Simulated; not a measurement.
# Ba2BiSbO6, a composed functional: a self-consistent calculation at fixed positions

Program: an electronic-structure code (development build), plane waves with its own PAW datasets. The cell is strained, with displaced atoms. It was generated, and needn't be a real material.

## Input

Lengths are in Å, energies in eV and positions fractional. Keys for the starting density, mixing and convergence are left out.

```yaml
crystal:
  lattice:
    - [2.91312, 1.717581, 4.837686]
    - [-2.935662, 1.737034, 4.844638]
    - [0.005576, -3.250112, 4.768587]
  atoms:
    - { symbol: Ba, position: [0.255969, 0.244231, 0.270737] }
    - { symbol: Ba, position: [0.718736, 0.772273, 0.724955] }
    - { symbol: Bi, position: [0.988627, 0.993391, 0.018147] }
    - { symbol: Sb, position: [0.509181, 0.510134, 0.512139] }
    - { symbol: O, position: [0.759665, 0.687058, 0.289049] }
    - { symbol: O, position: [0.265408, 0.771435, 0.696315] }
    - { symbol: O, position: [0.688705, 0.268959, 0.791452] }
    - { symbol: O, position: [0.240731, 0.293815, 0.706808] }
    - { symbol: O, position: [0.735826, 0.211833, 0.315335] }
    - { symbol: O, position: [0.296899, 0.725483, 0.248533] }
kpoints:
  mp_grid: { grid: [4, 4, 4], shift: [0.0, 0.0, 0.0] }
magnetization:
  spin_polarized: false
scf:
  occupations: { method: fermi_dirac }
  lower_state_search: "off"
hamiltonian:
  pseudopotentials: { kind: paw }
  xc: { exchange: slater, correlation: vwn5 }
basis:
  ecutwfc: 420
```

## Result

- Free energy: -33320.0506 eV per cell, -3332.0051 eV per atom (its zero depends on the PAW datasets)
- Energy extrapolated to zero smearing: -33320.0506 eV per cell
- Valence electrons: 86
- k-points at the start of the run: 36
- Spin: not polarised

Electrons near each atom are the smooth valence density's integral over a sphere (radii in Å: Ba 1.40, Bi 1.40, Sb 1.40, O 0.95). The spheres may overlap, only waves up to 11 Å⁻¹ are summed, and the values aren't ionic charges.

| Atom | Electrons |
|---|---|
| Ba 1 | 7.43 |
| Ba 2 | 7.45 |
| Bi 3 | 13.02 |
| Sb 4 | 14.67 |
| O 5 | 5.86 |
| O 6 | 5.81 |
| O 7 | 5.78 |
| O 8 | 5.68 |
| O 9 | 5.73 |
| O 10 | 5.72 |

Long-wave Fourier components of the smooth valence density, as the integral over the cell of the density times exp(-iG·r), in electrons:

| h k l | d, Å | Re | Im |
|---|---|---|---|
| 1 1 1 | 4.816 | 0.03 | 2.27 |
| 0 1 0 | 4.798 | -2.35 | 0.99 |
| 1 0 0 | 4.767 | -5.88 | 1.10 |
| 0 0 1 | 4.663 | -7.52 | -0.46 |
| 1 1 0 | 4.154 | 20.2 | 0.09 |
| 1 0 1 | 4.111 | 20.2 | -2.31 |
| 0 1 1 | 4.102 | 20.1 | -2.30 |
| 1 2 1 | 2.962 | 14.4 | -4.08 |
| 2 1 1 | 2.951 | 14.2 | -1.27 |
| 1 -1 0 | 2.924 | 14.0 | 0.87 |
| 0 1 -1 | 2.894 | 13.6 | -0.07 |
| 1 1 2 | 2.884 | 13.7 | -0.25 |
| 1 0 -1 | 2.877 | 13.4 | 3.15 |
| 2 2 1 | 2.530 | -0.06 | 3.46 |

This state isn't known to be the ground state.
